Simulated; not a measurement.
# Cr2, PBE with spin-orbit coupling: a self-consistent calculation at fixed positions

Program: an electronic-structure code (development build), plane waves with its own PAW datasets. The cell is strained, with displaced atoms. It was generated, and needn't be a real material.

## Input

Lengths are in Å, energies in eV and positions fractional. Keys for the starting density, mixing and convergence are left out.

```yaml
crystal:
  lattice:
    - [-1.825875, 0.002644, 1.852225]
    - [1.826004, 0.002685, 1.852355]
    - [4.1e-05, 3.664125, 0.005329]
  atoms:
    - { symbol: Cr, position: [0.990681, 0.953512, 0.044513], spin: 3, spin_axis: [1.0e-05, 1.0, 0.00145] }
    - { symbol: Cr, position: [0.61805, 0.613944, 0.486326], spin: 3, spin_axis: [1.0e-05, 1.0, 0.00145] }
kpoints:
  mp_grid: { grid: [7, 7, 5], shift: [0.5, 0.5, 0.0] }
magnetization:
  noncollinear: true
  spin_orbit: true
scf:
  occupations: { method: cold, width: 0.2096 }
hamiltonian:
  pseudopotentials: { kind: paw_fr }
  xc: pbe
basis:
  ecutwfc: 420
```

## Result

- Free energy: -6754.6199 eV per cell, -3377.3100 eV per atom (its zero depends on the PAW datasets)
- Energy extrapolated to zero smearing: -6754.6223 eV per cell
- Valence electrons: 28
- k-points at the start of the run: 123
- Spin: spinor wavefunctions, with every site's spin moment under 0.01 μB

Electrons near each atom are the smooth valence density's integral over a sphere (radii in Å: Cr 1.40). The spheres may overlap, only waves up to 11 Å⁻¹ are summed, and the values aren't ionic charges.

| Atom | Electrons |
|---|---|
| Cr 1 | 14.06 |
| Cr 2 | 14.06 |

Long-wave Fourier components of the smooth valence density, as its integral over the cell times exp(-iG·r), in electrons:

| h k l | d, Å | Re | Im |
|---|---|---|---|
| 0 0 1 | 3.664 | -0.38 | -3.86 |
| 0 1 0 | 2.601 | 1.74 | 8.08 |
| 1 0 0 | 2.601 | 2.24 | 6.29 |
| 0 1 1 | 2.123 | 12.7 | -4.04 |
| 1 0 1 | 2.123 | 12.4 | -5.81 |
| 0 1 -1 | 2.119 | 10.6 | -1.23 |
| 1 0 -1 | 2.119 | 11.2 | -2.80 |
| 1 1 0 | 1.852 | 6.27 | -3.87 |
| 0 0 2 | 1.832 | 10.7 | -2.10 |
| 1 -1 0 | 1.826 | 11.7 | -1.53 |
| 1 1 1 | 1.655 | 4.13 | 5.43 |
| 1 1 -1 | 1.651 | 4.00 | 8.15 |
| 1 -1 -1 | 1.634 | 0.03 | 0.79 |
| 1 -1 1 | 1.634 | -0.65 | -2.80 |

This state isn't known to be the ground state.
